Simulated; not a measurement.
# Ni2TbP2Ba2Cl2B2F8, PBE: a self-consistent calculation at fixed positions

Program: an electronic-structure code (development build), plane waves with its own PAW datasets. The cell is a stack of two films. It was generated, and needn't be a real material.

## Input

Lengths are in Å, energies in eV and positions fractional. Keys for the starting density, mixing and convergence are left out.

```yaml
crystal:
  lattice:
    - [4.592605, 0.045193, 0.004943]
    - [-0.042739, -4.349108, -0.014294]
    - [0.017336, 0.053006, 14.98129]
  atoms:
    - { symbol: Ni, position: [0.493005, 0.446108, 0.189205] }
    - { symbol: Ni, position: [0.963791, 0.937917, 0.20261] }
    - { symbol: Tb, position: [0.982898, 0.4326, 0.087838] }
    - { symbol: P, position: [0.49741, 0.912415, 0.149738] }
    - { symbol: P, position: [0.504025, 0.939473, 0.02929] }
    - { symbol: Ba, position: [0.770481, 0.052679, 0.768066] }
    - { symbol: Ba, position: [0.30391, 0.530384, 0.469413] }
    - { symbol: Cl, position: [0.300891, 0.066704, 0.623712] }
    - { symbol: Cl, position: [0.766044, 0.571023, 0.60178] }
    - { symbol: B, position: [0.265882, 0.463288, 0.882554] }
    - { symbol: B, position: [0.762935, 0.004349, 0.342038] }
    - { symbol: F, position: [0.305875, 0.154802, 0.882851] }
    - { symbol: F, position: [0.831666, 0.662069, 0.344805] }
    - { symbol: F, position: [0.081208, 0.544706, 0.831038] }
    - { symbol: F, position: [0.005053, 0.036192, 0.385258] }
    - { symbol: F, position: [0.501274, 0.543289, 0.833834] }
    - { symbol: F, position: [0.606483, 0.061416, 0.4002] }
    - { symbol: F, position: [0.274119, 0.562916, 0.247061] }
    - { symbol: F, position: [0.76723, 0.027834, 0.97012] }
kpoints:
  mp_grid: { grid: [4, 4, 2], shift: [0.5, 0.5, 0.0] }
magnetization:
  spin_polarized: false
scf:
  occupations: { method: fermi_dirac }
  lower_state_search: "off"
hamiltonian:
  pseudopotentials: { kind: paw }
  xc: pbe
basis:
  ecutwfc: 420
```

## Result

- Free energy: -43968.4466 eV per cell, -2314.1288 eV per atom (its zero depends on the PAW datasets)
- Energy extrapolated to zero smearing: -43967.9964 eV per cell
- Valence electrons: 161
- k-points at the start of the run: 16
- Spin: not polarised

Electrons near each atom are the smooth valence density's integral over a sphere (radii in Å: Ni 1.38, Tb 1.40, P 1.39, Ba 1.40, Cl 1.28, B 1.15, F 0.96). The spheres may overlap, only waves up to 11 Å⁻¹ are summed, and the values aren't ionic charges.

| Atom | Electrons |
|---|---|
| Ni 1 | 20.13 |
| Ni 2 | 17.61 |
| Tb 3 | 16.93 |
| P 4 | 5.56 |
| P 5 | 6.52 |
| Ba 6 | 7.34 |
| Ba 7 | 7.34 |
| Cl 8 | 6.27 |
| Cl 9 | 6.27 |
| B 10 | 6.87 |
| B 11 | 6.93 |
| F 12 | 6.89 |
| F 13 | 6.80 |
| F 14 | 7.02 |
| F 15 | 6.99 |
| F 16 | 6.93 |
| F 17 | 7.07 |
| F 18 | 7.21 |
| F 19 | 6.87 |

Long-wave Fourier components of the smooth valence density, as its integral over the cell times exp(-iG·r), in electrons:

| h k l | d, Å | Re | Im |
|---|---|---|---|
| 0 0 1 | 14.981 | 21.4 | -35.3 |
| 0 0 2 | 7.490 | -21.5 | -5.48 |
| 0 0 3 | 4.994 | -29.4 | 1.75 |
| 1 0 0 | 4.592 | 6.85 | 5.20 |
| 1 0 1 | 4.393 | 10.8 | -10.7 |
| 1 0 -1 | 4.388 | -1.59 | 8.43 |
| 0 1 0 | 4.348 | -7.84 | -2.46 |
| 0 1 -1 | 4.184 | -15.7 | -10.3 |
| 0 1 1 | 4.168 | -2.51 | -5.83 |
| 1 0 2 | 3.919 | 1.78 | -3.45 |
| 1 0 -2 | 3.911 | -0.39 | 4.96 |
| 0 1 -2 | 3.772 | 6.36 | -21.0 |
| 0 1 2 | 3.750 | 2.68 | 4.49 |
| 0 0 4 | 3.745 | -21.9 | 11.4 |

This state isn't known to be the ground state.
